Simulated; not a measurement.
# Rb2Cu2S8, PBE: a self-consistent calculation at fixed positions

Program: an electronic-structure code (development build), plane waves with its own PAW datasets. The cell is a slab in vacuum. It was generated, and needn't be a real material.

## Input

Lengths are in Å, energies in eV and positions fractional. Keys for the starting density, mixing and convergence are left out.

```yaml
crystal:
  lattice:
    - [7.192271, 0.0, 0.0]
    - [-2.583114, 8.773811, 0.0]
    - [0.0, 0.0, 15.381802]
  atoms:
    - { symbol: Rb, position: [0.379355, 0.151402, 0.292977] }
    - { symbol: Rb, position: [0.331229, 0.749258, 0.039585] }
    - { symbol: Cu, position: [0.752841, 0.8947, 0.244772] }
    - { symbol: Cu, position: [0.900136, 0.964167, 0.066193] }
    - { symbol: S, position: [0.932241, 0.750594, 0.152114] }
    - { symbol: S, position: [0.792965, 0.124747, 0.136161] }
    - { symbol: S, position: [0.232417, 0.128876, 0.042432] }
    - { symbol: S, position: [0.465308, 0.753279, 0.280223] }
    - { symbol: S, position: [0.013337, 0.310102, 0.176655] }
    - { symbol: S, position: [0.701231, 0.561671, 0.140408] }
    - { symbol: S, position: [0.184971, 0.335933, 0.075158] }
    - { symbol: S, position: [0.532943, 0.553026, 0.246391] }
kpoints:
  mp_grid: { grid: [3, 2, 1], shift: [0.5, 0.0, 0.0] }
magnetization:
  spin_polarized: false
scf:
  occupations: { method: fermi_dirac }
  lower_state_search: "off"
hamiltonian:
  pseudopotentials: { kind: paw }
  xc: pbe
basis:
  ecutwfc: 420
```

## Result

- Free energy: -27003.0898 eV per cell, -2250.2575 eV per atom (its zero depends on the PAW datasets)
- Energy extrapolated to zero smearing: -27003.0871 eV per cell
- Valence electrons: 104
- k-points at the start of the run: 4
- Spin: not polarised

Electrons near each atom are the smooth valence density's integral over a sphere (radii in Å: Rb 1.40, Cu 1.40, S 1.32). The spheres may overlap, only waves up to 11 Å⁻¹ are summed, and the values aren't ionic charges.

| Atom | Electrons |
|---|---|
| Rb 1 | 7.41 |
| Rb 2 | 7.42 |
| Cu 3 | 18.39 |
| Cu 4 | 18.55 |
| S 5 | 5.44 |
| S 6 | 5.51 |
| S 7 | 5.35 |
| S 8 | 5.42 |
| S 9 | 5.65 |
| S 10 | 5.59 |
| S 11 | 5.65 |
| S 12 | 5.58 |

Long-wave Fourier components of the smooth valence density, as its integral over the cell times exp(-iG·r), in electrons:

| h k l | d, Å | Re | Im |
|---|---|---|---|
| 0 0 1 | 15.382 | 47.3 | -71.5 |
| 0 1 0 | 8.774 | 29.6 | 14.0 |
| 0 0 2 | 7.691 | -15.1 | -39.4 |
| 0 1 1 | 7.621 | 26.4 | -14.1 |
| 0 1 -1 | 7.621 | 3.65 | 21.4 |
| 1 0 0 | 6.899 | 8.04 | 18.6 |
| 1 -1 0 | 6.367 | 34.3 | 24.4 |
| 1 0 1 | 6.295 | 39.8 | 4.26 |
| 1 0 -1 | 6.295 | -1.82 | 3.35 |
| 1 -1 1 | 5.883 | 34.4 | -12.4 |
| 1 -1 -1 | 5.883 | -1.25 | 35.1 |
| 0 1 2 | 5.784 | 3.85 | -16.3 |
| 0 1 -2 | 5.784 | -0.76 | 1.07 |
| 1 0 2 | 5.136 | 29.1 | -41.1 |

This state isn't known to be the ground state.
